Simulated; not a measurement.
# La4Bi8O16I4, r2SCAN: a self-consistent calculation at fixed positions

Program: an electronic-structure code (development build), plane waves with its own PAW datasets. The cell is a slab in vacuum. It was generated, and needn't be a real material.

## Input

Lengths are in Å, energies in eV and positions fractional. Keys for the starting density, mixing and convergence are left out.

```yaml
crystal:
  lattice:
    - [9.875427, 0.0, 0.0]
    - [0.115252, -4.103253, 0.0]
    - [0.0, 0.0, 24.248519]
  atoms:
    - { symbol: La, position: [0.99566, 0.020162, 0.04062] }
    - { symbol: La, position: [0.989784, 0.03294, 0.211751] }
    - { symbol: La, position: [0.986855, 0.036481, 0.380876] }
    - { symbol: La, position: [0.994249, 0.099171, 0.544609] }
    - { symbol: Bi, position: [0.729722, 0.512003, 0.127053] }
    - { symbol: Bi, position: [0.728713, 0.544337, 0.294472] }
    - { symbol: Bi, position: [0.716312, 0.567321, 0.461889] }
    - { symbol: Bi, position: [0.706489, 0.579291, 0.633079] }
    - { symbol: Bi, position: [0.263972, 0.502432, 0.127268] }
    - { symbol: Bi, position: [0.250981, 0.556573, 0.296535] }
    - { symbol: Bi, position: [0.258334, 0.534255, 0.462293] }
    - { symbol: Bi, position: [0.233259, 0.54712, 0.63095] }
    - { symbol: O, position: [0.837524, 0.014102, 0.128345] }
    - { symbol: O, position: [0.841314, 0.012654, 0.291785] }
    - { symbol: O, position: [0.843122, 0.01601, 0.458279] }
    - { symbol: O, position: [0.82512, 0.092214, 0.632378] }
    - { symbol: O, position: [0.849625, 0.52436, 0.038709] }
    - { symbol: O, position: [0.840071, 0.519422, 0.209657] }
    - { symbol: O, position: [0.833954, 0.553218, 0.379818] }
    - { symbol: O, position: [0.829773, 0.533331, 0.549004] }
    - { symbol: O, position: [0.141116, 0.019595, 0.129269] }
    - { symbol: O, position: [0.136622, 0.0161, 0.292243] }
    - { symbol: O, position: [0.142412, 0.044477, 0.46723] }
    - { symbol: O, position: [0.132653, 0.071788, 0.637222] }
    - { symbol: O, position: [0.150387, 0.518872, 0.044352] }
    - { symbol: O, position: [0.160291, 0.528772, 0.206512] }
    - { symbol: O, position: [0.140818, 0.550686, 0.376137] }
    - { symbol: O, position: [0.135137, 0.591998, 0.54908] }
    - { symbol: I, position: [0.489232, 0.007126, 0.04349] }
    - { symbol: I, position: [0.49616, 0.024832, 0.204484] }
    - { symbol: I, position: [0.483161, 0.009977, 0.379107] }
    - { symbol: I, position: [0.480778, 0.064557, 0.548806] }
kpoints:
  mp_grid: { grid: [2, 5, 1], shift: [0.0, 0.5, 0.0] }
magnetization:
  spin_polarized: false
scf:
  occupations: { method: fermi_dirac }
  lower_state_search: "off"
hamiltonian:
  pseudopotentials: { kind: paw }
  xc: r2scan
basis:
  ecutwfc: 500
```

## Result

- Free energy: -163571.7218 eV per cell, -5111.6163 eV per atom (its zero depends on the PAW datasets)
- Energy extrapolated to zero smearing: -163571.5885 eV per cell
- Valence electrons: 328
- k-points at the start of the run: 6
- Spin: not polarised

Electrons near each atom are the smooth valence density's integral over a sphere (radii in Å: La 1.40, Bi 1.40, O 0.95, I 1.40). The spheres may overlap, only waves up to 11 Å⁻¹ are summed, and the values aren't ionic charges.

| Atom | Electrons |
|---|---|
| La 1 | 8.07 |
| La 2 | 8.17 |
| La 3 | 8.16 |
| La 4 | 8.16 |
| Bi 5 | 12.55 |
| Bi 6 | 12.56 |
| Bi 7 | 12.53 |
| Bi 8 | 12.52 |
| Bi 9 | 12.59 |
| Bi 10 | 12.62 |
| Bi 11 | 12.50 |
| Bi 12 | 12.63 |
| O 13 | 5.65 |
| O 14 | 5.66 |
| O 15 | 5.66 |
| O 16 | 5.51 |
| O 17 | 5.55 |
| O 18 | 5.67 |
| O 19 | 5.66 |
| O 20 | 5.61 |
| O 21 | 5.63 |
| O 22 | 5.67 |
| O 23 | 5.66 |
| O 24 | 5.57 |
| O 25 | 5.56 |
| O 26 | 5.66 |
| O 27 | 5.67 |
| O 28 | 5.67 |
| I 29 | 15.02 |
| I 30 | 15.11 |
| I 31 | 15.11 |
| I 32 | 15.10 |

Long-wave Fourier components of the smooth valence density, as the integral over the cell of the density times exp(-iG·r), in electrons:

| h k l | d, Å | Re | Im |
|---|---|---|---|
| 0 0 1 | 24.248 | -68.6 | -113 |
| 0 0 2 | 12.124 | 30.4 | -63.1 |
| 1 0 0 | 9.871 | 18.2 | -0.53 |
| 1 0 1 | 9.143 | -5.46 | -5.16 |
| 1 0 -1 | 9.143 | -6.12 | 5.74 |
| 0 0 3 | 8.083 | 2.37 | -2.03 |
| 1 0 2 | 7.655 | -2.20 | -4.70 |
| 1 0 -2 | 7.655 | -1.19 | 0.69 |
| 1 0 3 | 6.254 | 2.39 | 2.49 |
| 1 0 -3 | 6.254 | 3.48 | -1.27 |
| 0 0 4 | 6.062 | -23.0 | -22.0 |
| 1 0 4 | 5.166 | -3.18 | -0.60 |
| 1 0 -4 | 5.166 | 2.23 | 0.44 |
| 2 0 0 | 4.936 | -33.2 | -7.22 |

This state isn't known to be the ground state.
